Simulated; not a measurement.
# La2S2F2, a composed functional: a self-consistent calculation at fixed positions

Program: an electronic-structure code (development build), plane waves with its own PAW datasets. The cell is a known structure type with other elements put in, at an estimated volume, with no exact symmetry. It was generated, and needn't be a real material.

## Input

Lengths are in Å, energies in eV and positions fractional. Keys for the starting density, mixing and convergence are left out.

```yaml
crystal:
  lattice:
    - [4.15253439, 0.00447974, -0.04456068]
    - [0.00447974, 4.00947211, -0.06417685]
    - [-0.07718113, -0.11115895, 7.28247821]
  atoms:
    - { symbol: La, position: [0.228591, 0.229172, 0.239372] }
    - { symbol: La, position: [0.747867, 0.739613, 0.774099] }
    - { symbol: S, position: [0.260601, 0.255373, 0.661591] }
    - { symbol: S, position: [0.758902, 0.737872, 0.335034] }
    - { symbol: F, position: [0.738888, 0.256553, 0.998578] }
    - { symbol: F, position: [0.241383, 0.764102, 0.001145] }
kpoints:
  mp_grid: { grid: [4, 5, 3], shift: [0.5, 0.0, 0.5] }
magnetization:
  spin_polarized: false
scf:
  occupations: { method: cold, width: 0.1333 }
  lower_state_search: "off"
hamiltonian:
  pseudopotentials: { kind: paw }
  xc:
    exchange: { pbe: { weight: 1.0, kappa: 1.262, mu: 0.2744 } }
    correlation: lyp
basis:
  ecutwfc: 420
```

## Result

- Free energy: -16099.1083 eV per cell, -2683.1847 eV per atom (its zero depends on the PAW datasets)
- Energy extrapolated to zero smearing: -16099.1083 eV per cell
- Valence electrons: 48
- k-points at the start of the run: 30
- Spin: not polarised

Electrons near each atom are the smooth valence density's integral over a sphere (radii in Å: La 1.40, S 1.32, F 0.96). The spheres may overlap, only waves up to 11 Å⁻¹ are summed, and the values aren't ionic charges.

| Atom | Electrons |
|---|---|
| La 1 | 8.09 |
| La 2 | 8.08 |
| S 3 | 5.44 |
| S 4 | 5.45 |
| F 5 | 6.72 |
| F 6 | 6.73 |

Long-wave Fourier components of the smooth valence density, as its integral over the cell times exp(-iG·r), in electrons:

| h k l | d, Å | Re | Im |
|---|---|---|---|
| 0 0 1 | 7.279 | 9.87 | -0.13 |
| 1 0 0 | 4.152 | 0.60 | 0.04 |
| 0 1 0 | 4.008 | 0.23 | 0.00 |
| 1 0 -1 | 3.640 | 4.29 | 1.69 |
| 0 0 2 | 3.639 | -1.63 | 0.82 |
| 1 0 1 | 3.574 | -4.27 | -0.66 |
| 0 1 -1 | 3.558 | 4.50 | 1.37 |
| 0 1 1 | 3.466 | -3.40 | -0.39 |
| 1 1 0 | 2.886 | -1.67 | -1.09 |
| 1 -1 0 | 2.881 | 1.85 | -1.98 |
| 1 0 -2 | 2.766 | 5.30 | -0.19 |
| 0 1 -2 | 2.737 | 5.46 | 0.21 |
| 1 1 -1 | 2.718 | 12.9 | -0.23 |
| 1 0 2 | 2.708 | -6.03 | 0.18 |

This state isn't known to be the ground state.
